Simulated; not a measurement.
# C3N3OH9, a composed functional: a self-consistent calculation at fixed positions

Program: an electronic-structure code (development build), plane waves with its own PAW datasets. The system is an isolated atom, molecule or cluster in a periodic box.

## Input

Lengths are in Å, energies in eV and positions fractional. Keys for the starting density, mixing and convergence are left out.

```yaml
crystal:
  lattice:
    - [11.985768, 0.0, 0.0]
    - [0.0, 13.499725, 0.0]
    - [0.0, 0.0, 14.362723]
  atoms:
    - { symbol: C, position: [0.545015601, 0.585642407, 0.379591803] }
    - { symbol: "N", position: [0.476378631, 0.503287947, 0.378905095] }
    - { symbol: O, position: [0.389438277, 0.509117928, 0.43313639] }
    - { symbol: C, position: [0.428854157, 0.494622415, 0.527344342] }
    - { symbol: "N", position: [0.433382537, 0.407945777, 0.555029935] }
    - { symbol: C, position: [0.452393856, 0.576299211, 0.591931886] }
    - { symbol: "N", position: [0.572881759, 0.571985771, 0.62713883] }
    - { symbol: H, position: [0.585531484, 0.597836419, 0.450378394] }
    - { symbol: H, position: [0.610561723, 0.581598735, 0.324988313] }
    - { symbol: H, position: [0.501048535, 0.654236148, 0.371149871] }
    - { symbol: H, position: [0.531992319, 0.441827096, 0.401386814] }
    - { symbol: H, position: [0.422355646, 0.345763852, 0.512414929] }
    - { symbol: H, position: [0.398928655, 0.57782583, 0.65274213] }
    - { symbol: H, position: [0.437697162, 0.647742479, 0.55895584] }
    - { symbol: H, position: [0.572356794, 0.63523597, 0.675011687] }
    - { symbol: H, position: [0.57162871, 0.509707044, 0.663644201] }
kpoints:
  mp_grid: { grid: [1, 1, 1], shift: [0.0, 0.0, 0.0] }
magnetization:
  spin_polarized: false
scf:
  occupations: { method: fermi_dirac, width: 0.0428 }
  lower_state_search: "off"
hamiltonian:
  pseudopotentials: { kind: paw }
  xc:
    exchange: { pbe: { weight: 1.0, kappa: 1.118, mu: 0.1335 } }
    correlation: lda
basis:
  ecutwfc: 420
```

## Result

- Free energy: -2623.3504 eV per cell, -163.9594 eV per atom (its zero depends on the PAW datasets)
- Energy extrapolated to zero smearing: -2623.3504 eV per cell
- Valence electrons: 42
- k-points at the start of the run: 1
- Spin: not polarised

Electrons near each atom are the smooth valence density's integral over a sphere (radii in Å: C 1.06, N 1.02, O 0.95, H 0.66). The spheres may overlap, only waves up to 11 Å⁻¹ are summed, and the values aren't ionic charges.

| Atom | Electrons |
|---|---|
| C 1 | 4.85 |
| N 2 | 5.82 |
| O 3 | 6.09 |
| C 4 | 5.12 |
| N 5 | 5.46 |
| C 6 | 4.72 |
| N 7 | 5.33 |
| H 8 | 0.84 |
| H 9 | 0.85 |
| H 10 | 0.91 |
| H 11 | 0.84 |
| H 12 | 0.90 |
| H 13 | 0.90 |
| H 14 | 0.89 |
| H 15 | 0.84 |
| H 16 | 1.02 |

Long-wave Fourier components of the smooth valence density, as its integral over the cell times exp(-iG·r), in electrons:

| h k l | d, Å | Re | Im |
|---|---|---|---|
| 0 0 1 | 14.363 | -33.2 | -0.09 |
| 0 1 0 | 13.500 | -36.8 | 6.22 |
| 1 0 0 | 11.986 | -36.7 | -5.31 |
| 0 1 1 | 9.837 | 28.9 | -3.09 |
| 0 1 -1 | 9.837 | 29.3 | -4.33 |
| 1 0 1 | 9.202 | 28.3 | 5.92 |
| 1 0 -1 | 9.202 | 29.6 | 5.61 |
| 1 1 0 | 8.963 | 29.5 | -0.44 |
| 1 -1 0 | 8.963 | 34.6 | 10.5 |
| 1 1 1 | 7.604 | -22.4 | -2.88 |
| 1 1 -1 | 7.604 | -24.4 | -1.27 |
| 1 -1 1 | 7.604 | -26.5 | -9.03 |
| 1 -1 -1 | 7.604 | -28.0 | -8.27 |
| 0 0 2 | 7.181 | 13.2 | 0.11 |

This state isn't known to be the ground state.
